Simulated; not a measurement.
# Se4Cm2, a composed functional +U: a self-consistent calculation at fixed positions

Program: an electronic-structure code (development build), plane waves with its own PAW datasets. The cell is strained, with displaced atoms. It was generated, and needn't be a real material.

## Input

Lengths are in Å, energies in eV and positions fractional. Keys for the starting density, mixing and convergence are left out.

```yaml
crystal:
  lattice:
    - [4.168281, 0.025285, -0.046166]
    - [0.025285, 4.152804, -0.046685]
    - [-0.094326, -0.095387, 8.482844]
  atoms:
    - { symbol: Se, position: [0.031026, 0.060288, 0.993321] }
    - { symbol: Se, position: [0.515044, 0.549098, 0.028286] }
    - { symbol: Se, position: [0.511821, 0.010656, 0.681505] }
    - { symbol: Se, position: [0.012302, 0.532626, 0.340906] }
    - { symbol: Cm, position: [0.539724, 0.977767, 0.242428] }
    - { symbol: Cm, position: [0.05674, 0.471744, 0.730799] }
kpoints:
  mp_grid: { grid: [4, 4, 2], shift: [0.5, 0.0, 0.0] }
magnetization:
  spin_polarized: false
scf:
  occupations: { method: fermi_dirac }
hamiltonian:
  pseudopotentials: { kind: paw }
  xc: { exchange: r2scan, correlation: pbesol }
  hubbard:
    projectors: all-electron-ortho-atomic
    sites: [{ species: Cm, l: f, u: 7.43, j: 0.73 }]
basis:
  ecutwfc: 500
```

## Result

- Free energy: -54365.6443 eV per cell, -9060.9407 eV per atom (its zero depends on the PAW datasets)
- Energy extrapolated to zero smearing: -54365.5748 eV per cell
- Valence electrons: 100
- k-points at the start of the run: 16
- Spin: not polarised

Electrons near each atom are the smooth valence density's integral over a sphere (radii in Å: Se 1.40, Cm 1.40). The spheres may overlap, only waves up to 11 Å⁻¹ are summed, and the values aren't ionic charges.

| Atom | Electrons |
|---|---|
| Se 1 | 14.98 |
| Se 2 | 15.10 |
| Se 3 | 15.11 |
| Se 4 | 15.06 |
| Cm 5 | 15.67 |
| Cm 6 | 15.57 |

Eigenvalues of the Hubbard occupation matrices (for one spin):

- Cm 5 5f: 0.01 0.01 0.01 0.91 0.96 0.98 0.99
- Cm 6 5f: 0.00 0.01 0.01 0.93 0.97 0.99 0.99

Long-wave Fourier components of the smooth valence density, as its integral over the cell times exp(-iG·r), in electrons:

| h k l | d, Å | Re | Im |
|---|---|---|---|
| 0 0 1 | 8.480 | 14.2 | -1.12 |
| 0 0 2 | 4.240 | -14.1 | -5.74 |
| 1 0 0 | 4.167 | -0.62 | -2.62 |
| 0 1 0 | 4.152 | -0.01 | 0.47 |
| 1 0 -1 | 3.773 | -9.15 | -3.87 |
| 0 1 -1 | 3.762 | -4.24 | -2.40 |
| 1 0 1 | 3.708 | 2.21 | 2.82 |
| 0 1 1 | 3.696 | 10.6 | -0.59 |
| 1 0 -2 | 3.005 | 2.22 | -22.1 |
| 0 1 -2 | 3.000 | -1.24 | 11.2 |
| 1 1 0 | 2.959 | -21.1 | -2.82 |
| 1 0 2 | 2.940 | 4.84 | 21.0 |
| 0 1 2 | 2.934 | -3.85 | -13.1 |
| 1 -1 0 | 2.924 | -17.2 | 11.4 |

This state isn't known to be the ground state.
